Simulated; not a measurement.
# Ir3Gd3Mg3, a composed functional: a self-consistent calculation at fixed positions

Program: an electronic-structure code (development build), plane waves with its own PAW datasets. The cell is a known structure type with other elements put in, then strained and with its atoms displaced. It was generated, and needn't be a real material.

## Input

Lengths are in Å, energies in eV and positions fractional. Keys for the starting density, mixing and convergence are left out.

```yaml
crystal:
  lattice:
    - [7.618016, 0.038839, -0.094024]
    - [-3.775372, 6.470568, 0.112397]
    - [-0.050653, 0.040674, 3.951135]
  atoms:
    - { symbol: Ir, position: [0.339235, 0.68583, 0.493097] }
    - { symbol: Ir, position: [0.679908, 0.362944, 0.459814] }
    - { symbol: Gd, position: [0.435273, 0.019792, 0.968255] }
    - { symbol: Gd, position: [0.592022, 0.578598, 0.001661] }
    - { symbol: Gd, position: [0.975471, 0.409511, 0.028021] }
    - { symbol: Ir, position: [0.013304, 0.026586, 0.050121] }
    - { symbol: Mg, position: [0.772824, 0.015295, 0.496704] }
    - { symbol: Mg, position: [0.232565, 0.225493, 0.540451] }
    - { symbol: Mg, position: [0.014217, 0.745004, 0.524841] }
kpoints:
  mp_grid: { grid: [3, 3, 5], shift: [0.5, 0.5, 0.5] }
magnetization:
  spin_polarized: false
scf:
  occupations: { method: cold, width: 0.1356 }
  lower_state_search: "off"
hamiltonian:
  pseudopotentials: { kind: paw }
  xc: { exchange: rpw86, correlation: lyp }
basis:
  ecutwfc: 420
```

## Result

- Free energy: -69947.3698 eV per cell, -7771.9300 eV per atom (its zero depends on the PAW datasets)
- Energy extrapolated to zero smearing: -69947.4472 eV per cell
- Valence electrons: 135
- k-points at the start of the run: 23
- Spin: not polarised

Electrons near each atom are the smooth valence density's integral over a sphere (radii in Å: Ir 1.40, Gd 1.40, Mg 1.40). The spheres may overlap, only waves up to 11 Å⁻¹ are summed, and the values aren't ionic charges.

| Atom | Electrons |
|---|---|
| Ir 1 | 15.90 |
| Ir 2 | 16.09 |
| Gd 3 | 15.91 |
| Gd 4 | 15.93 |
| Gd 5 | 15.97 |
| Ir 6 | 16.03 |
| Mg 7 | 9.16 |
| Mg 8 | 9.24 |
| Mg 9 | 9.14 |

Long-wave Fourier components of the smooth valence density, as its integral over the cell times exp(-iG·r), in electrons:

| h k l | d, Å | Re | Im |
|---|---|---|---|
| 1 0 0 | 6.599 | -0.09 | 3.52 |
| 1 -1 0 | 6.538 | -3.57 | -3.40 |
| 0 1 0 | 6.489 | -2.16 | -3.79 |
| 0 0 1 | 3.950 | 1.77 | -4.34 |
| 2 -1 0 | 3.808 | 13.2 | 7.80 |
| 1 1 0 | 3.779 | 14.8 | -17.5 |
| 1 -2 0 | 3.744 | 14.2 | 2.81 |
| 1 -1 -1 | 3.430 | 4.62 | 0.26 |
| 1 0 -1 | 3.406 | -2.24 | 7.54 |
| 0 1 1 | 3.405 | 2.71 | -2.68 |
| 1 0 1 | 3.372 | 8.23 | -1.87 |
| 0 1 -1 | 3.343 | 7.22 | -8.11 |
| 1 -1 1 | 3.334 | 7.35 | -0.84 |
| 2 0 0 | 3.300 | 15.2 | 0.07 |

A later search on this cell and these settings reached a state 1.3 meV per atom lower, so the state above isn't the ground state.
